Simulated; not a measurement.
# IAg, r2SCAN: a self-consistent calculation at fixed positions

Program: an electronic-structure code (development build), plane waves with its own PAW datasets. The cell is a crystal's, with a point defect. It was generated, and needn't be a real material.

## Input

Lengths are in Å, energies in eV and positions fractional. Keys for the starting density, mixing and convergence are left out.

```yaml
crystal:
  lattice:
    - [0.047985, 3.321759, 3.348694]
    - [3.396765, 0.059699, 3.336979]
    - [3.374243, 3.287522, 0.082221]
  atoms:
    - { symbol: I, position: [0.000861, 0.008759, 9.0e-06] }
    - { symbol: Ag, position: [0.249234, 0.258741, 0.237237] }
kpoints:
  mp_grid: { grid: [5, 5, 5], shift: [0.5, 0.0, 0.5] }
magnetization:
  spin_polarized: false
scf:
  occupations: { method: fermi_dirac, width: 0.0178 }
  lower_state_search: "off"
hamiltonian:
  pseudopotentials: { kind: paw }
  xc: r2scan
basis:
  ecutwfc: 500
```

## Result

- Free energy: -15132.5788 eV per cell, -7566.2894 eV per atom (its zero depends on the PAW datasets)
- Energy extrapolated to zero smearing: -15132.5788 eV per cell
- Valence electrons: 36
- k-points at the start of the run: 63
- Spin: not polarised

Electrons near each atom are the smooth valence density's integral over a sphere (radii in Å: I 1.40, Ag 1.40). The spheres may overlap, only waves up to 11 Å⁻¹ are summed, and the values aren't ionic charges.

| Atom | Electrons |
|---|---|
| I 1 | 15.11 |
| Ag 2 | 17.95 |

Long-wave Fourier components of the smooth valence density, as its integral over the cell times exp(-iG·r), in electrons:

| h k l | d, Å | Re | Im |
|---|---|---|---|
| 1 1 1 | 3.898 | 11.8 | 14.0 |
| 1 0 0 | 3.824 | 12.1 | -14.6 |
| 0 1 0 | 3.804 | 11.2 | -15.2 |
| 0 0 1 | 3.770 | 13.1 | -14.4 |
| 0 1 1 | 3.361 | -2.58 | -0.95 |
| 1 1 0 | 3.300 | -2.58 | 0.02 |
| 1 0 1 | 3.274 | -2.53 | -1.20 |
| 1 2 1 | 2.380 | 18.3 | -1.18 |
| 2 1 1 | 2.358 | 18.2 | -0.16 |
| 1 1 2 | 2.354 | 18.1 | 0.66 |
| 1 -1 0 | 2.337 | 18.0 | 1.00 |
| 1 0 -1 | 2.330 | 17.9 | -0.81 |
| 0 1 -1 | 2.292 | 17.5 | -1.77 |
| 1 2 2 | 2.040 | 7.06 | -9.42 |

This state isn't known to be the ground state.
